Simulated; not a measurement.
# Cd8Ru8, revPBE: a self-consistent calculation at fixed positions

Program: an electronic-structure code (development build), plane waves with its own PAW datasets. The cell is a known structure type with other elements put in, at an estimated volume. It was generated, and needn't be a real material.

## Input

Lengths are in Å, energies in eV and positions fractional. Keys for the starting density, mixing and convergence are left out.

```yaml
crystal:
  lattice:
    - [6.018565, 0.0, 0.0]
    - [0.0, 5.624836, 0.0]
    - [0.0, 0.0, 10.109355]
  atoms:
    - { symbol: Cd, position: [0.4287, 0.402, 0.1341] }
    - { symbol: Cd, position: [0.0713, 0.598, 0.6341] }
    - { symbol: Cd, position: [0.9287, 0.098, 0.8659] }
    - { symbol: Cd, position: [0.5713, 0.902, 0.3659] }
    - { symbol: Cd, position: [0.3086, 0.1404, 0.2838] }
    - { symbol: Cd, position: [0.1914, 0.8596, 0.7838] }
    - { symbol: Cd, position: [0.8086, 0.3596, 0.7162] }
    - { symbol: Cd, position: [0.6914, 0.6404, 0.2162] }
    - { symbol: Ru, position: [0.4174, 0.9089, 0.0318] }
    - { symbol: Ru, position: [0.0826, 0.0911, 0.5318] }
    - { symbol: Ru, position: [0.9174, 0.5911, 0.9682] }
    - { symbol: Ru, position: [0.5826, 0.4089, 0.4682] }
    - { symbol: Ru, position: [0.1338, 0.6367, 0.3313] }
    - { symbol: Ru, position: [0.3662, 0.3633, 0.8313] }
    - { symbol: Ru, position: [0.6338, 0.8633, 0.6687] }
    - { symbol: Ru, position: [0.8662, 0.1367, 0.1687] }
kpoints:
  mp_grid: { grid: [3, 3, 2], shift: [0.0, 0.5, 0.0] }
magnetization:
  spin_polarized: false
scf:
  occupations: { method: fermi_dirac }
  lower_state_search: "off"
hamiltonian:
  pseudopotentials: { kind: paw }
  xc: revpbe
basis:
  ecutwfc: 420
```

## Result

- Free energy: -113123.2220 eV per cell, -7070.2014 eV per atom (its zero depends on the PAW datasets)
- Energy extrapolated to zero smearing: -113122.6328 eV per cell
- Valence electrons: 288
- k-points at the start of the run: 8
- Spin: not polarised

Electrons near each atom are the smooth valence density's integral over a sphere (radii in Å: Cd 1.40, Ru 1.40). The spheres may overlap, only waves up to 11 Å⁻¹ are summed, and the values aren't ionic charges.

| Atom | Electrons |
|---|---|
| Cd 1 | 19.23 |
| Cd 2 | 19.23 |
| Cd 3 | 19.23 |
| Cd 4 | 19.23 |
| Cd 5 | 19.33 |
| Cd 6 | 19.33 |
| Cd 7 | 19.33 |
| Cd 8 | 19.33 |
| Ru 9 | 14.60 |
| Ru 10 | 14.60 |
| Ru 11 | 14.60 |
| Ru 12 | 14.60 |
| Ru 13 | 14.59 |
| Ru 14 | 14.59 |
| Ru 15 | 14.59 |
| Ru 16 | 14.59 |

Long-wave Fourier components of the smooth valence density, as its integral over the cell times exp(-iG·r), in electrons:

| h k l | d, Å | Re | Im |
|---|---|---|---|
| 1 0 1 | 5.171 | 0.00 | 48.6 |
| 1 0 -1 | 5.171 | 0.00 | -48.6 |
| 0 0 2 | 5.055 | -49.0 | 0.00 |
| 0 1 1 | 4.915 | 0.00 | -6.60 |
| 0 1 -1 | 4.915 | 0.00 | -6.60 |
| 1 1 0 | 4.109 | 0.00 | -11.8 |
| 1 -1 0 | 4.109 | 0.00 | -11.8 |
| 1 0 2 | 3.871 | 17.7 | 0.00 |
| 1 0 -2 | 3.871 | -17.7 | 0.00 |
| 1 1 1 | 3.807 | 9.89 | 29.6 |
| 1 1 -1 | 3.807 | 9.89 | -29.6 |
| 1 -1 1 | 3.807 | 9.89 | -29.6 |
| 1 -1 -1 | 3.807 | 9.89 | 29.6 |
| 0 1 2 | 3.760 | 0.00 | 25.0 |

This state isn't known to be the ground state.
